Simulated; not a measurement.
# MoI2, ωPBEh: a self-consistent calculation at fixed positions

Program: an electronic-structure code (development build), plane waves with its own PAW datasets. The cell is a known structure type with other elements put in, at an estimated volume. It was generated, and needn't be a real material.

## Input

Lengths are in Å, energies in eV and positions fractional. Keys for the starting density, mixing and convergence are left out.

```yaml
crystal:
  lattice:
    - [2.042334, 3.537424, 0.0]
    - [-2.042334, 3.537424, 0.0]
    - [0.0, 0.0, 6.824632]
  atoms:
    - { symbol: Mo, position: [0.0, 0.0, 0.0] }
    - { symbol: I, position: [0.33333, 0.33334, 0.25] }
    - { symbol: I, position: [0.66667, 0.66666, 0.75] }
kpoints:
  mp_grid: { grid: [3, 3, 2], shift: [0, 0, 0] }
magnetization:
  spin_polarized: false
scf:
  occupations: { method: cold, width: 0.0183 }
hamiltonian:
  pseudopotentials: { kind: paw }
  xc: wpbeh
basis:
  ecutwfc: 420
```

## Result

The hybrid ran on the mesh above. Its free energy and density were then corrected to a 5×5×3 mesh, by adding the change that a PBE run showed between the two meshes.

- Free energy: -19982.6232 eV per cell, -6660.8744 eV per atom (its zero depends on the PAW datasets)
- Valence electrons: 48
- k-points at the start of the run: 6
- Spin: not polarised

Electrons near each atom are the smooth valence density's integral over a sphere (radii in Å: Mo 1.40, I 1.40). The spheres may overlap, only waves up to 11 Å⁻¹ are summed, and the values aren't ionic charges.

| Atom | Electrons |
|---|---|
| Mo 1 | 12.27 |
| I 2 | 15.09 |
| I 3 | 15.09 |

Long-wave Fourier components of the smooth valence density, as its integral over the cell times exp(-iG·r), in electrons:

| h k l | d, Å | Re | Im |
|---|---|---|---|
| 0 0 1 | 6.825 | 12.2 | 0.00 |
| 0 1 0 | 3.537 | -2.53 | 0.00 |
| 1 0 0 | 3.537 | -2.53 | 0.00 |
| 1 1 0 | 3.537 | -2.53 | 0.00 |
| 0 0 2 | 3.412 | -13.7 | 0.00 |
| 0 1 1 | 3.141 | -10.1 | 0.00 |
| 0 1 -1 | 3.141 | 26.1 | 0.00 |
| 1 0 1 | 3.141 | -10.1 | 0.00 |
| 1 0 -1 | 3.141 | 26.1 | 0.00 |
| 1 1 1 | 3.141 | 26.1 | 0.00 |
| 1 1 -1 | 3.141 | -10.1 | 0.00 |
| 0 1 2 | 2.456 | 14.3 | 0.00 |
| 0 1 -2 | 2.456 | 14.2 | 0.00 |
| 1 0 2 | 2.456 | 14.3 | 0.00 |

A later search on this cell and these settings reached a state 118 meV per atom lower, so the state above isn't the ground state.
